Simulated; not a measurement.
# Au2Br6Rb2, PBE: a self-consistent calculation at fixed positions

Program: an electronic-structure code (development build), plane waves with its own PAW datasets. The cell is a crystal's, with a point defect. It was generated, and needn't be a real material.

## Input

Lengths are in Å, energies in eV and positions fractional. Keys for the starting density, mixing and convergence are left out.

```yaml
crystal:
  lattice:
    - [0.093626, 7.288691, 0.132718]
    - [3.221035, -3.502667, 5.49489]
    - [5.461164, 3.6128, -5.432794]
  atoms:
    - { symbol: Au, position: [0.282268, 0.163949, 0.585072] }
    - { symbol: Br, position: [0.755497, 0.827318, 0.339552] }
    - { symbol: Au, position: [0.011608, 0.042198, 0.00776] }
    - { symbol: Rb, position: [0.839618, 0.338431, 0.734274] }
    - { symbol: Rb, position: [0.212855, 0.706649, 0.252721] }
    - { symbol: Br, position: [0.499629, 0.513175, 0.537484] }
    - { symbol: Br, position: [0.270414, 0.255562, 0.144076] }
    - { symbol: Br, position: [0.256239, 0.782277, 0.815673] }
    - { symbol: Br, position: [0.731904, 0.747386, 0.846205] }
    - { symbol: Br, position: [0.833203, 0.243973, 0.174414] }
kpoints:
  mp_grid: { grid: [3, 3, 3], shift: [0.0, 0.5, 0.0] }
magnetization:
  spin_polarized: false
scf:
  occupations: { method: cold, width: 0.0121 }
  lower_state_search: "off"
hamiltonian:
  pseudopotentials: { kind: paw }
  xc: pbe
basis:
  ecutwfc: 420
```

## Result

- Free energy: -49536.2137 eV per cell, -4953.6214 eV per atom (its zero depends on the PAW datasets)
- Energy extrapolated to zero smearing: -49536.2137 eV per cell
- Valence electrons: 98
- k-points at the start of the run: 14
- Spin: not polarised

Electrons near each atom are the smooth valence density's integral over a sphere (radii in Å: Au 1.40, Br 1.40, Rb 1.40). The spheres may overlap, only waves up to 11 Å⁻¹ are summed, and the values aren't ionic charges.

| Atom | Electrons |
|---|---|
| Au 1 | 17.75 |
| Br 2 | 6.01 |
| Au 3 | 18.27 |
| Rb 4 | 7.45 |
| Rb 5 | 7.45 |
| Br 6 | 6.07 |
| Br 7 | 6.30 |
| Br 8 | 6.01 |
| Br 9 | 6.07 |
| Br 10 | 6.58 |

Long-wave Fourier components of the smooth valence density, as its integral over the cell times exp(-iG·r), in electrons:

| h k l | d, Å | Re | Im |
|---|---|---|---|
| 0 0 1 | 7.454 | 4.75 | 4.60 |
| 0 1 0 | 6.226 | 17.2 | -12.4 |
| 1 0 0 | 6.188 | 14.4 | -13.5 |
| 1 -1 1 | 5.986 | 11.3 | 13.8 |
| 1 0 1 | 5.629 | 25.1 | 4.49 |
| 0 1 -1 | 5.535 | 8.10 | 5.48 |
| 1 -1 0 | 5.454 | 25.3 | -2.75 |
| 0 1 1 | 4.266 | 16.0 | 4.14 |
| 1 0 -1 | 4.201 | 20.1 | 12.0 |
| 1 -1 2 | 4.145 | 26.9 | -12.1 |
| 1 1 0 | 3.774 | 6.46 | -12.2 |
| 0 0 2 | 3.727 | 4.12 | -12.7 |
| 1 0 2 | 3.701 | -12.4 | -7.29 |
| 1 -1 -1 | 3.644 | -7.07 | 7.92 |

This state isn't known to be the ground state.
